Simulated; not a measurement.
# Ti4Cr2Se10, a composed functional: a self-consistent calculation at fixed positions

Program: an electronic-structure code (development build), plane waves with its own PAW datasets. The cell is a known structure type with other elements put in, at an estimated volume. It was generated, and needn't be a real material.

## Input

Lengths are in Å, energies in eV and positions fractional. Keys for the starting density, mixing and convergence are left out.

```yaml
crystal:
  lattice:
    - [0.0, 6.445905, 0.0]
    - [6.443148, -3.222953, 0.0]
    - [3.335376, 0.0, -8.419912]
  atoms:
    - { symbol: Ti, position: [0.631, 0.2594, 0.7804] }
    - { symbol: Ti, position: [0.3716, 0.7406, 0.7196] }
    - { symbol: Ti, position: [0.369, 0.7406, 0.2196] }
    - { symbol: Ti, position: [0.6284, 0.2594, 0.2804] }
    - { symbol: Cr, position: [0.0, 0.0, 0.0] }
    - { symbol: Cr, position: [0.0, 0.0, 0.5] }
    - { symbol: Se, position: [0.029, 0.38, 0.344] }
    - { symbol: Se, position: [0.649, 0.62, 0.156] }
    - { symbol: Se, position: [0.971, 0.62, 0.656] }
    - { symbol: Se, position: [0.351, 0.38, 0.844] }
    - { symbol: Se, position: [0.261, 0.836, 0.944] }
    - { symbol: Se, position: [0.425, 0.164, 0.556] }
    - { symbol: Se, position: [0.739, 0.164, 0.056] }
    - { symbol: Se, position: [0.575, 0.836, 0.444] }
    - { symbol: Se, position: [0.805, 0.0, 0.75] }
    - { symbol: Se, position: [0.195, 0.0, 0.25] }
kpoints:
  mp_grid: { grid: [3, 3, 2], shift: [0.0, 0.0, 0.5] }
magnetization:
  spin_polarized: false
scf:
  occupations: { method: fermi_dirac }
  lower_state_search: "off"
hamiltonian:
  pseudopotentials: { kind: paw }
  xc: { exchange: { pbe: 0.4, slater: 0.6 }, correlation: pbe }
basis:
  ecutwfc: 420
```

## Result

- Free energy: -70441.3422 eV per cell, -4402.5839 eV per atom (its zero depends on the PAW datasets)
- Energy extrapolated to zero smearing: -70440.9747 eV per cell
- Valence electrons: 236
- k-points at the start of the run: 6
- Spin: not polarised

Electrons near each atom are the smooth valence density's integral over a sphere (radii in Å: Ti 1.40, Cr 1.40, Se 1.40). The spheres may overlap, only waves up to 11 Å⁻¹ are summed, and the values aren't ionic charges.

| Atom | Electrons |
|---|---|
| Ti 1 | 10.99 |
| Ti 2 | 10.99 |
| Ti 3 | 10.99 |
| Ti 4 | 10.99 |
| Cr 5 | 13.22 |
| Cr 6 | 13.22 |
| Se 7 | 15.10 |
| Se 8 | 15.10 |
| Se 9 | 15.10 |
| Se 10 | 15.10 |
| Se 11 | 15.09 |
| Se 12 | 15.09 |
| Se 13 | 15.09 |
| Se 14 | 15.09 |
| Se 15 | 15.02 |
| Se 16 | 15.02 |

Long-wave Fourier components of the smooth valence density, as its integral over the cell times exp(-iG·r), in electrons:

| h k l | d, Å | Re | Im |
|---|---|---|---|
| 0 1 0 | 5.990 | 38.6 | 0.00 |
| 1 0 0 | 5.676 | -9.67 | 0.00 |
| 1 -1 0 | 5.676 | -9.67 | 0.00 |
| 1 0 1 | 5.141 | -0.97 | 0.00 |
| 1 -1 -1 | 5.141 | 0.97 | 0.00 |
| 1 0 -1 | 4.367 | -4.64 | 0.00 |
| 1 -1 1 | 4.367 | 4.64 | 0.00 |
| 0 1 2 | 4.261 | 50.4 | 0.00 |
| 0 0 2 | 4.210 | -17.0 | 0.00 |
| 1 0 2 | 3.705 | 34.1 | 0.00 |
| 1 -1 -2 | 3.705 | 34.1 | 0.00 |
| 1 1 1 | 3.558 | -5.35 | 0.00 |
| 1 -2 -1 | 3.558 | 5.35 | 0.00 |
| 1 1 0 | 3.395 | 29.0 | 0.00 |

This state isn't known to be the ground state.
